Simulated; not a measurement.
# SnLuAu, PBE: a self-consistent calculation at fixed positions

Program: an electronic-structure code (development build), plane waves with its own PAW datasets. The cell is a slab in vacuum. It was generated, and needn't be a real material.

## Input

Lengths are in Å, energies in eV and positions fractional. Keys for the starting density, mixing and convergence are left out.

```yaml
crystal:
  lattice:
    - [4.642532, 0.0, 0.0]
    - [-0.431392, -6.527629, 0.0]
    - [0.0, 0.0, 17.2623039]
  atoms:
    - { symbol: Sn, position: [0.689626, 0.282028, 0.49240241] }
    - { symbol: Lu, position: [0.774855, 0.7191, 0.50759759] }
    - { symbol: Au, position: [0.253013, 0.496857, 0.49382018] }
kpoints:
  mp_grid: { grid: [4, 3, 1], shift: [0.5, 0.0, 0.0] }
magnetization:
  spin_polarized: false
scf:
  occupations: { method: fermi_dirac }
  lower_state_search: "off"
hamiltonian:
  pseudopotentials: { kind: paw }
  xc: pbe
efield:
  axis: 3
  dipole_correction: true
  amplitude: -0.199
basis:
  ecutwfc: 420
```

## Result

- Free energy: -33903.9562 eV per cell, -11301.3187 eV per atom (its zero depends on the PAW datasets)
- Energy extrapolated to zero smearing: -33903.8793 eV per cell
- Valence electrons: 58
- k-points at the start of the run: 6
- Spin: not polarised

Electrons near each atom are the smooth valence density's integral over a sphere (radii in Å: Sn 1.40, Lu 1.40, Au 1.40). The spheres may overlap, only waves up to 11 Å⁻¹ are summed, and the values aren't ionic charges.

| Atom | Electrons |
|---|---|
| Sn 1 | 12.26 |
| Lu 2 | 22.79 |
| Au 3 | 17.96 |

Long-wave Fourier components of the smooth valence density, as its integral over the cell times exp(-iG·r), in electrons:

| h k l | d, Å | Re | Im |
|---|---|---|---|
| 0 0 1 | 17.262 | -56.9 | -0.19 |
| 0 0 2 | 8.631 | 54.0 | 0.34 |
| 0 1 0 | 6.528 | -24.0 | 9.57 |
| 0 1 1 | 6.106 | 22.0 | -9.00 |
| 0 1 -1 | 6.106 | 25.2 | -10.1 |
| 0 0 3 | 5.754 | -49.8 | -0.42 |
| 0 1 2 | 5.206 | -19.4 | 8.43 |
| 0 1 -2 | 5.206 | -25.5 | 10.5 |
| 1 0 0 | 4.632 | -1.15 | 14.9 |
| 1 0 1 | 4.474 | 0.04 | -14.4 |
| 1 0 -1 | 4.474 | 2.17 | -15.1 |
| 0 1 3 | 4.316 | 16.5 | -7.88 |
| 0 1 -3 | 4.316 | 25.0 | -10.8 |
| 0 0 4 | 4.316 | 45.0 | 0.38 |

This state isn't known to be the ground state.
